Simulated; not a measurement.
# Ta2O6Ag2, LDA: a self-consistent calculation at fixed positions

Program: an electronic-structure code (development build), plane waves with its own PAW datasets. The cell is strained, with displaced atoms. It was generated, and needn't be a real material.

## Input

Lengths are in Å, energies in eV and positions fractional. Keys for the starting density, mixing and convergence are left out.

```yaml
crystal:
  lattice:
    - [5.49497, -0.021597, -0.174828]
    - [-2.766189, 4.901858, 0.080645]
    - [-0.132121, -3.267167, 4.554259]
  atoms:
    - { symbol: Ta, position: [0.998127, 0.992197, 0.988582] }
    - { symbol: Ta, position: [0.501342, 0.000754, 0.507923] }
    - { symbol: O, position: [0.82564, 0.519656, 0.759448] }
    - { symbol: O, position: [0.238919, 0.042822, 0.741122] }
    - { symbol: O, position: [0.713765, 0.953752, 0.756498] }
    - { symbol: O, position: [0.745941, 0.940712, 0.259684] }
    - { symbol: O, position: [0.21736, 0.52519, 0.259435] }
    - { symbol: O, position: [0.315569, 0.050226, 0.250917] }
    - { symbol: Ag, position: [0.25577, 0.498184, 0.749124] }
    - { symbol: Ag, position: [0.770101, 0.513264, 0.266495] }
kpoints:
  mp_grid: { grid: [4, 5, 4], shift: [0.0, 0.0, 0.0] }
magnetization:
  spin_polarized: false
scf:
  occupations: { method: fermi_dirac, width: 0.0188 }
  lower_state_search: "off"
hamiltonian:
  pseudopotentials: { kind: paw }
  xc: lda
basis:
  ecutwfc: 420
```

## Result

- Free energy: -37617.2952 eV per cell, -3761.7295 eV per atom (its zero depends on the PAW datasets)
- Energy extrapolated to zero smearing: -37617.2952 eV per cell
- Valence electrons: 100
- k-points at the start of the run: 42
- Spin: not polarised

Electrons near each atom are the smooth valence density's integral over a sphere (radii in Å: Ta 1.40, O 0.95, Ag 1.40). The spheres may overlap, only waves up to 11 Å⁻¹ are summed, and the values aren't ionic charges.

| Atom | Electrons |
|---|---|
| Ta 1 | 11.94 |
| Ta 2 | 11.98 |
| O 3 | 5.73 |
| O 4 | 5.72 |
| O 5 | 5.83 |
| O 6 | 5.66 |
| O 7 | 5.72 |
| O 8 | 5.75 |
| Ag 9 | 17.85 |
| Ag 10 | 17.86 |

Long-wave Fourier components of the smooth valence density, as its integral over the cell times exp(-iG·r), in electrons:

| h k l | d, Å | Re | Im |
|---|---|---|---|
| 0 1 -1 | 4.608 | -0.55 | -0.73 |
| 1 -1 0 | 4.607 | -0.26 | -0.34 |
| 0 0 1 | 4.543 | -2.16 | 1.12 |
| 1 0 0 | 4.424 | 1.80 | -0.10 |
| 1 0 -1 | 4.016 | -4.06 | -1.14 |
| 0 1 0 | 3.967 | -3.72 | 3.30 |
| 1 -1 1 | 3.829 | -4.24 | 3.09 |
| 1 -1 -1 | 2.852 | 28.6 | -1.37 |
| 1 -2 1 | 2.813 | 26.3 | -2.14 |
| 0 1 -2 | 2.800 | 28.4 | 0.53 |
| 1 1 -1 | 2.793 | 26.7 | -1.08 |
| 2 -1 0 | 2.743 | 25.7 | -3.00 |
| 1 0 1 | 2.701 | 27.0 | 0.00 |
| 1 0 -2 | 2.427 | 2.16 | -1.12 |

This state isn't known to be the ground state.
